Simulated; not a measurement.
# InAg2Tm, PBE: a self-consistent calculation at fixed positions

Program: an electronic-structure code (development build), plane waves with its own PAW datasets. The cell matches entry 1509654 of the Crystallography Open Database, at 0.977 times its volume per atom.

## Input

Lengths are in Å, energies in eV and positions fractional. Keys for the starting density, mixing and convergence are left out.

```yaml
crystal:
  lattice:
    - [0.0, 3.407469, 3.407469]
    - [3.407469, 0.0, 3.407469]
    - [3.407469, 3.407469, 0.0]
  atoms:
    - { symbol: In, position: [0.0, 0.0, 0.0] }
    - { symbol: Ag, position: [0.25, 0.25, 0.25] }
    - { symbol: Ag, position: [0.75, 0.75, 0.75] }
    - { symbol: Tm, position: [0.5, 0.5, 0.5] }
kpoints:
  mp_grid: { grid: [5, 5, 5], shift: [0.0, 0.0, 0.0] }
magnetization:
  spin_polarized: false
scf:
  occupations: { method: fermi_dirac }
  lower_state_search: "off"
hamiltonian:
  pseudopotentials: { kind: paw }
  xc: pbe
basis:
  ecutwfc: 420
```

## Result

- Free energy: -33691.4459 eV per cell, -8422.8615 eV per atom (its zero depends on the PAW datasets)
- Energy extrapolated to zero smearing: -33691.2300 eV per cell
- Valence electrons: 74
- k-points at the start of the run: 10
- Spin: not polarised

Electrons near each atom are the smooth valence density's integral over a sphere (radii in Å: In 1.40, Ag 1.40, Tm 1.40). The spheres may overlap, only waves up to 11 Å⁻¹ are summed, and the values aren't ionic charges.

| Atom | Electrons |
|---|---|
| In 1 | 11.53 |
| Ag 2 | 18.14 |
| Ag 3 | 18.14 |
| Tm 4 | 20.99 |

Long-wave Fourier components of the smooth valence density, as the integral over the cell of the density times exp(-iG·r), in electrons:

| h k l | d, Å | Re | Im |
|---|---|---|---|
| 0 0 1 | 3.935 | -8.75 | 0.00 |
| 0 1 0 | 3.935 | -8.75 | 0.00 |
| 1 0 0 | 3.935 | -8.75 | 0.00 |
| 1 1 1 | 3.935 | -8.75 | 0.00 |
| 0 1 1 | 3.408 | -2.21 | 0.00 |
| 1 0 1 | 3.408 | -2.21 | 0.00 |
| 1 1 0 | 3.408 | -2.21 | 0.00 |
| 0 1 -1 | 2.409 | 40.5 | 0.00 |
| 1 0 -1 | 2.409 | 40.5 | 0.00 |
| 1 1 2 | 2.409 | 40.5 | 0.00 |
| 1 2 1 | 2.409 | 40.5 | 0.00 |
| 1 -1 0 | 2.409 | 40.5 | 0.00 |
| 2 1 1 | 2.409 | 40.5 | 0.00 |
| 0 1 2 | 2.055 | -7.07 | 0.00 |

This state isn't known to be the ground state. Spin polarisation was switched off, and a magnetic state may lie much lower.
